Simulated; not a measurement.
# Si4Zr2, r2SCAN: a self-consistent calculation at fixed positions

Program: an electronic-structure code (development build), plane waves with its own PAW datasets. The cell is a known structure type with other elements put in, at an estimated volume. It was generated, and needn't be a real material.

## Input

Lengths are in Å, energies in eV and positions fractional. Keys for the starting density, mixing and convergence are left out.

```yaml
crystal:
  lattice:
    - [0.0, 3.791751, 0.0]
    - [3.791751, 0.0, 0.0]
    - [1.895876, 1.895876, -6.556948]
  atoms:
    - { symbol: Si, position: [0.417, 0.417, 0.166] }
    - { symbol: Si, position: [0.167, 0.667, 0.666] }
    - { symbol: Si, position: [0.333, 0.833, 0.334] }
    - { symbol: Si, position: [0.583, 0.583, 0.834] }
    - { symbol: Zr, position: [0.0, 0.0, 0.0] }
    - { symbol: Zr, position: [0.75, 0.25, 0.5] }
kpoints:
  mp_grid: { grid: [5, 5, 3], shift: [0.0, 0.0, 0.0] }
magnetization:
  spin_polarized: false
scf:
  occupations: { method: tetrahedron }
  lower_state_search: "off"
hamiltonian:
  pseudopotentials: { kind: paw }
  xc: r2scan
basis:
  ecutwfc: 500
```

## Result

- Free energy: -10947.4074 eV per cell, -1824.5679 eV per atom (its zero depends on the PAW datasets)
- Valence electrons: 40
- k-points at the start of the run: 24
- Spin: not polarised

Electrons near each atom are the smooth valence density's integral over a sphere (radii in Å: Si 1.40, Zr 1.40). The spheres may overlap, only waves up to 11 Å⁻¹ are summed, and the values aren't ionic charges.

| Atom | Electrons |
|---|---|
| Si 1 | 4.13 |
| Si 2 | 4.13 |
| Si 3 | 4.13 |
| Si 4 | 4.13 |
| Zr 5 | 10.10 |
| Zr 6 | 10.10 |

Long-wave Fourier components of the smooth valence density, as its integral over the cell times exp(-iG·r), in electrons:

| h k l | d, Å | Re | Im |
|---|---|---|---|
| 0 1 0 | 3.643 | 4.22 | -4.22 |
| 0 1 1 | 3.643 | 4.22 | 4.22 |
| 1 0 0 | 3.643 | 4.22 | 4.22 |
| 1 0 1 | 3.643 | 4.22 | -4.22 |
| 0 0 2 | 3.279 | 10.3 | 0.00 |
| 0 1 2 | 2.864 | 5.57 | -5.57 |
| 0 1 -1 | 2.864 | 5.57 | 5.57 |
| 1 0 2 | 2.864 | 5.57 | 5.57 |
| 1 0 -1 | 2.864 | 5.57 | -5.57 |
| 1 1 0 | 2.482 | 10.2 | 0.00 |
| 1 1 2 | 2.482 | 10.2 | 0.00 |
| 1 -1 1 | 2.482 | 10.2 | 0.00 |
| 1 -1 -1 | 2.482 | 10.2 | 0.00 |
| 0 1 -2 | 2.157 | 3.87 | -3.87 |

This state isn't known to be the ground state.
